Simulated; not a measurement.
# Sb4Na4Ti4O2, a composed functional: a self-consistent calculation at fixed positions

Program: an electronic-structure code (development build), plane waves with its own PAW datasets. The cell is strained, with displaced atoms. It was generated, and needn't be a real material.

## Input

Lengths are in Å, energies in eV and positions fractional. Keys for the starting density, mixing and convergence are left out.

```yaml
crystal:
  lattice:
    - [-0.030825, 8.38386, 0.200656]
    - [4.327225, -0.015412, 0.001445]
    - [2.168438, -2.303694, -8.254603]
  atoms:
    - { symbol: Sb, position: [0.898824, 0.097342, 0.742828] }
    - { symbol: Sb, position: [0.425534, 0.106255, 0.780956] }
    - { symbol: Sb, position: [0.582246, 0.845602, 0.237275] }
    - { symbol: Sb, position: [0.061462, 0.830411, 0.239509] }
    - { symbol: Na, position: [0.865341, 0.296812, 0.361728] }
    - { symbol: Na, position: [0.324416, 0.322679, 0.391979] }
    - { symbol: Na, position: [0.660051, 0.652931, 0.659204] }
    - { symbol: Na, position: [0.173328, 0.697931, 0.638004] }
    - { symbol: Ti, position: [0.241713, 0.034289, 0.983456] }
    - { symbol: Ti, position: [0.759844, 0.020954, 0.012061] }
    - { symbol: Ti, position: [0.008576, 0.505796, 0.003777] }
    - { symbol: Ti, position: [0.517566, 0.473026, 0.019808] }
    - { symbol: O, position: [0.274607, 0.531406, 0.998379] }
    - { symbol: O, position: [0.766405, 0.501263, 0.012838] }
kpoints:
  mp_grid: { grid: [3, 4, 3], shift: [0.0, 0.5, 0.0] }
magnetization:
  spin_polarized: false
scf:
  occupations: { method: fermi_dirac }
  lower_state_search: "off"
hamiltonian:
  pseudopotentials: { kind: paw }
  xc:
    exchange: { pbe: { weight: 1.0, kappa: 0.913, mu: 0.2133 } }
    correlation: pbesol
basis:
  ecutwfc: 420
```

## Result

- Free energy: -43071.7612 eV per cell, -3076.5544 eV per atom (its zero depends on the PAW datasets)
- Energy extrapolated to zero smearing: -43071.6332 eV per cell
- Valence electrons: 156
- k-points at the start of the run: 18
- Spin: not polarised

Electrons near each atom are the smooth valence density's integral over a sphere (radii in Å: Sb 1.40, Na 1.40, Ti 1.40, O 0.95). The spheres may overlap, only waves up to 11 Å⁻¹ are summed, and the values aren't ionic charges.

| Atom | Electrons |
|---|---|
| Sb 1 | 13.24 |
| Sb 2 | 13.34 |
| Sb 3 | 13.28 |
| Sb 4 | 13.32 |
| Na 5 | 8.31 |
| Na 6 | 8.26 |
| Na 7 | 8.32 |
| Na 8 | 8.28 |
| Ti 9 | 10.88 |
| Ti 10 | 11.00 |
| Ti 11 | 10.92 |
| Ti 12 | 11.08 |
| O 13 | 5.66 |
| O 14 | 5.68 |

Long-wave Fourier components of the smooth valence density, as its integral over the cell times exp(-iG·r), in electrons:

| h k l | d, Å | Re | Im |
|---|---|---|---|
| 0 0 1 | 8.198 | 37.5 | -0.12 |
| 1 0 0 | 8.023 | 1.77 | 2.70 |
| 1 0 -1 | 6.809 | -4.49 | 5.37 |
| 1 0 1 | 5.047 | -0.63 | -1.26 |
| 0 1 0 | 4.185 | 7.39 | 1.77 |
| 0 1 1 | 4.183 | 11.8 | 5.33 |
| 1 0 -2 | 4.175 | -7.19 | -5.62 |
| 2 0 -1 | 4.106 | 17.7 | 5.52 |
| 0 0 2 | 4.099 | -2.17 | -2.36 |
| 2 0 0 | 4.012 | 0.64 | 2.64 |
| 1 -1 -1 | 3.839 | -4.67 | -4.29 |
| 1 1 0 | 3.817 | 2.03 | 3.60 |
| 1 -1 0 | 3.612 | 0.61 | 0.03 |
| 1 1 1 | 3.591 | -0.64 | 2.97 |

This state isn't known to be the ground state.
